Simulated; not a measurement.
# Ag3Sb3Li6Pt2Al4, a composed functional: a self-consistent calculation at fixed positions

Program: an electronic-structure code (development build), plane waves with its own PAW datasets. The cell is a stack of two films. It was generated, and needn't be a real material.

## Input

Lengths are in Å, energies in eV and positions fractional. Keys for the starting density, mixing and convergence are left out.

```yaml
crystal:
  lattice:
    - [4.423425, 0.034561, 0.073541]
    - [-2.241643, -3.838323, -0.104671]
    - [0.323835, 0.345257, 19.256127]
  atoms:
    - { symbol: Ag, position: [0.189905, 0.913013, 0.017564] }
    - { symbol: Ag, position: [0.879007, 0.294972, 0.23811] }
    - { symbol: Ag, position: [0.599298, 0.628934, 0.466902] }
    - { symbol: Sb, position: [0.883705, 0.220191, 0.070168] }
    - { symbol: Sb, position: [0.553339, 0.592849, 0.293153] }
    - { symbol: Sb, position: [0.251221, 0.926693, 0.513959] }
    - { symbol: Li, position: [0.597686, 0.621479, 0.138794] }
    - { symbol: Li, position: [0.303245, 0.942996, 0.346629] }
    - { symbol: Li, position: [0.914688, 0.307572, 0.575302] }
    - { symbol: Li, position: [0.225317, 0.914811, 0.184288] }
    - { symbol: Li, position: [0.950963, 0.271516, 0.410936] }
    - { symbol: Li, position: [0.612994, 0.570442, 0.626934] }
    - { symbol: Pt, position: [0.722015, 0.750302, 0.735986] }
    - { symbol: Pt, position: [0.397705, 0.080936, 0.892875] }
    - { symbol: Al, position: [0.39911, 0.087662, 0.772014] }
    - { symbol: Al, position: [0.04593, 0.4161, 0.926979] }
    - { symbol: Al, position: [0.005489, 0.360544, 0.704364] }
    - { symbol: Al, position: [0.686857, 0.728789, 0.852547] }
kpoints:
  mp_grid: { grid: [5, 5, 1], shift: [0.0, 0.0, 0.0] }
magnetization:
  spin_polarized: false
scf:
  occupations: { method: fermi_dirac }
  lower_state_search: "off"
hamiltonian:
  pseudopotentials: { kind: paw }
  xc:
    exchange: { pbe: { weight: 1.0, kappa: 0.645, mu: 0.1997 } }
    correlation: pbe
basis:
  ecutwfc: 420
```

## Result

- Free energy: -70444.2312 eV per cell, -3913.5684 eV per atom (its zero depends on the PAW datasets)
- Energy extrapolated to zero smearing: -70444.1550 eV per cell
- Valence electrons: 168
- k-points at the start of the run: 13
- Spin: not polarised

Electrons near each atom are the smooth valence density's integral over a sphere (radii in Å: Ag 1.40, Sb 1.40, Li 1.40, Pt 1.40, Al 1.40). The spheres may overlap, only waves up to 11 Å⁻¹ are summed, and the values aren't ionic charges.

| Atom | Electrons |
|---|---|
| Ag 1 | 18.30 |
| Ag 2 | 18.17 |
| Ag 3 | 18.19 |
| Sb 4 | 13.21 |
| Sb 5 | 13.25 |
| Sb 6 | 13.24 |
| Li 7 | 2.71 |
| Li 8 | 2.79 |
| Li 9 | 2.82 |
| Li 10 | 2.66 |
| Li 11 | 2.62 |
| Li 12 | 3.09 |
| Pt 13 | 17.35 |
| Pt 14 | 17.30 |
| Al 15 | 2.42 |
| Al 16 | 2.16 |
| Al 17 | 2.23 |
| Al 18 | 2.47 |

Long-wave Fourier components of the smooth valence density, as its integral over the cell times exp(-iG·r), in electrons:

| h k l | d, Å | Re | Im |
|---|---|---|---|
| 0 0 1 | 19.239 | 6.84 | -11.4 |
| 0 0 2 | 9.620 | 9.78 | 7.31 |
| 0 0 3 | 6.413 | -5.37 | -0.02 |
| 0 0 4 | 4.810 | 47.2 | -2.58 |
| 1 -1 0 | 3.851 | 5.54 | -11.5 |
| 0 0 5 | 3.848 | -29.8 | -26.5 |
| 0 1 0 | 3.819 | 10.9 | 10.3 |
| 1 -1 1 | 3.811 | -6.70 | 1.68 |
| 1 0 0 | 3.802 | -10.0 | 10.3 |
| 0 1 -1 | 3.771 | 42.2 | -37.8 |
| 1 -1 -1 | 3.743 | -38.7 | -22.7 |
| 1 0 1 | 3.738 | 22.7 | -23.9 |
| 1 0 -1 | 3.722 | 11.0 | -2.63 |
| 0 1 1 | 3.721 | 9.03 | -4.86 |

This state isn't known to be the ground state.
